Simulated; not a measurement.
# ThB6, PBE: a self-consistent calculation at fixed positions

Program: an electronic-structure code (development build), plane waves with its own PAW datasets. The cell is strained, with displaced atoms. It was generated, and needn't be a real material.

## Input

Lengths are in Å, energies in eV and positions fractional. Keys for the starting density, mixing and convergence are left out.

```yaml
crystal:
  lattice:
    - [4.084801, -0.077099, -0.013603]
    - [-0.077099, 4.146737, 0.019676]
    - [-0.013603, 0.019676, 4.021386]
  atoms:
    - { symbol: Th, position: [0.494508, 0.506366, 0.49451] }
    - { symbol: B, position: [0.288477, 0.993251, 0.00149] }
    - { symbol: B, position: [0.000253, 0.292481, 0.997555] }
    - { symbol: B, position: [0.710435, 0.999346, 0.998919] }
    - { symbol: B, position: [0.003906, 0.71059, 0.997928] }
    - { symbol: B, position: [0.001795, 0.988716, 0.294257] }
    - { symbol: B, position: [0.993246, 0.001188, 0.704528] }
kpoints:
  mp_grid: { grid: [5, 4, 5], shift: [0.5, 0.0, 0.0] }
magnetization:
  spin_polarized: false
scf:
  occupations: { method: gaussian, width: 0.0154 }
  lower_state_search: "off"
hamiltonian:
  pseudopotentials: { kind: paw }
  xc: pbe
basis:
  ecutwfc: 420
```

## Result

- Free energy: -14171.9386 eV per cell, -2024.5627 eV per atom (its zero depends on the PAW datasets)
- Energy extrapolated to zero smearing: -14171.9385 eV per cell
- Valence electrons: 30
- k-points at the start of the run: 51
- Spin: not polarised

Electrons near each atom are the smooth valence density's integral over a sphere (radii in Å: Th 1.40, B 1.15). The spheres may overlap, only waves up to 11 Å⁻¹ are summed, and the values aren't ionic charges.

| Atom | Electrons |
|---|---|
| Th 1 | 8.55 |
| B 2 | 3.83 |
| B 3 | 3.71 |
| B 4 | 3.82 |
| B 5 | 3.85 |
| B 6 | 3.88 |
| B 7 | 3.88 |

Long-wave Fourier components of the smooth valence density, as its integral over the cell times exp(-iG·r), in electrons:

| h k l | d, Å | Re | Im |
|---|---|---|---|
| 0 1 0 | 4.144 | 0.80 | 0.51 |
| 1 0 0 | 4.083 | 0.86 | -0.21 |
| 0 0 1 | 4.021 | 0.73 | -0.17 |
| 1 -1 0 | 2.964 | 5.06 | 0.25 |
| 0 1 1 | 2.900 | 4.93 | 0.02 |
| 1 0 -1 | 2.874 | 4.84 | -0.09 |
| 0 1 -1 | 2.872 | 4.59 | -0.20 |
| 1 0 1 | 2.856 | 4.57 | 0.23 |
| 1 1 0 | 2.856 | 4.82 | 0.12 |
| 1 -1 -1 | 2.399 | -3.62 | -0.07 |
| 1 -1 1 | 2.373 | -3.78 | -0.22 |
| 1 1 1 | 2.330 | -3.27 | -0.08 |
| 1 1 -1 | 2.326 | -3.26 | 0.07 |
| 0 2 0 | 2.072 | 2.75 | 0.08 |

This state isn't known to be the ground state.
